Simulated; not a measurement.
# Na8Co2O6, PBE: a self-consistent calculation at fixed positions

Program: an electronic-structure code (development build), plane waves with its own PAW datasets. The cell is strained, with displaced atoms. It was generated, and needn't be a real material.

## Input

Lengths are in Å, energies in eV and positions fractional. Keys for the starting density, mixing and convergence are left out.

```yaml
crystal:
  lattice:
    - [7.903694, 0.024259, -0.080557]
    - [-2.169591, 5.781935, 0.01826]
    - [-0.056993, -2.855071, 4.89389]
  atoms:
    - { symbol: Na, position: [0.294918, 0.842062, 0.734935] }
    - { symbol: Na, position: [0.101117, 0.656056, 0.210432] }
    - { symbol: Na, position: [0.192539, 0.258305, 0.625443] }
    - { symbol: Co, position: [0.002572, 0.982475, 0.978933] }
    - { symbol: O, position: [0.859975, 0.650846, 0.961793] }
    - { symbol: O, position: [0.53991, 0.913107, 0.546715] }
    - { symbol: O, position: [0.092934, 0.317202, 0.30683] }
    - { symbol: Na, position: [0.791727, 0.807425, 0.390426] }
    - { symbol: Na, position: [0.598914, 0.646233, 0.7798] }
    - { symbol: Na, position: [0.374004, 0.444311, 0.193293] }
    - { symbol: Na, position: [0.707652, 0.278967, 0.940316] }
    - { symbol: O, position: [0.361218, 0.658988, 0.987817] }
    - { symbol: O, position: [0.036927, 0.918246, 0.666993] }
    - { symbol: O, position: [0.591371, 0.361445, 0.359139] }
    - { symbol: Na, position: [0.87898, 0.445818, 0.528979] }
    - { symbol: Co, position: [0.500104, 0.015344, 0.336376] }
kpoints:
  mp_grid: { grid: [3, 4, 4], shift: [0.0, 0.0, 0.5] }
magnetization:
  spin_polarized: false
scf:
  occupations: { method: fermi_dirac }
  lower_state_search: "off"
hamiltonian:
  pseudopotentials: { kind: paw }
  xc: pbe
basis:
  ecutwfc: 420
```

## Result

- Free energy: -25549.4744 eV per cell, -1596.8422 eV per atom (its zero depends on the PAW datasets)
- Energy extrapolated to zero smearing: -25549.1944 eV per cell
- Valence electrons: 142
- k-points at the start of the run: 24
- Spin: not polarised

Electrons near each atom are the smooth valence density's integral over a sphere (radii in Å: Na 1.40, Co 1.39, O 0.95). The spheres may overlap, only waves up to 11 Å⁻¹ are summed, and the values aren't ionic charges.

| Atom | Electrons |
|---|---|
| Na 1 | 8.48 |
| Na 2 | 8.43 |
| Na 3 | 8.58 |
| Co 4 | 17.62 |
| O 5 | 5.63 |
| O 6 | 5.74 |
| O 7 | 5.61 |
| Na 8 | 8.52 |
| Na 9 | 8.55 |
| Na 10 | 8.58 |
| Na 11 | 8.50 |
| O 12 | 5.59 |
| O 13 | 5.75 |
| O 14 | 5.60 |
| Na 15 | 8.58 |
| Co 16 | 17.45 |

Long-wave Fourier components of the smooth valence density, as its integral over the cell times exp(-iG·r), in electrons:

| h k l | d, Å | Re | Im |
|---|---|---|---|
| 1 0 0 | 7.227 | 0.62 | -0.18 |
| 1 -1 0 | 5.214 | 2.02 | -5.21 |
| 0 1 0 | 4.998 | 8.62 | 11.6 |
| 0 1 -1 | 4.965 | 5.83 | 2.96 |
| 0 0 1 | 4.891 | -2.04 | -6.88 |
| 1 0 -1 | 4.541 | 14.6 | -11.4 |
| 1 -1 1 | 4.483 | 18.3 | 9.43 |
| 1 1 -1 | 3.789 | 11.9 | -9.07 |
| 2 -1 0 | 3.732 | 39.6 | -10.5 |
| 1 0 1 | 3.691 | 11.8 | 6.38 |
| 2 0 0 | 3.613 | 19.0 | -4.70 |
| 1 1 0 | 3.501 | 0.03 | -1.69 |
| 2 0 -1 | 3.271 | -1.62 | 21.7 |
| 2 -1 1 | 3.207 | 18.2 | -10.3 |

This state isn't known to be the ground state.
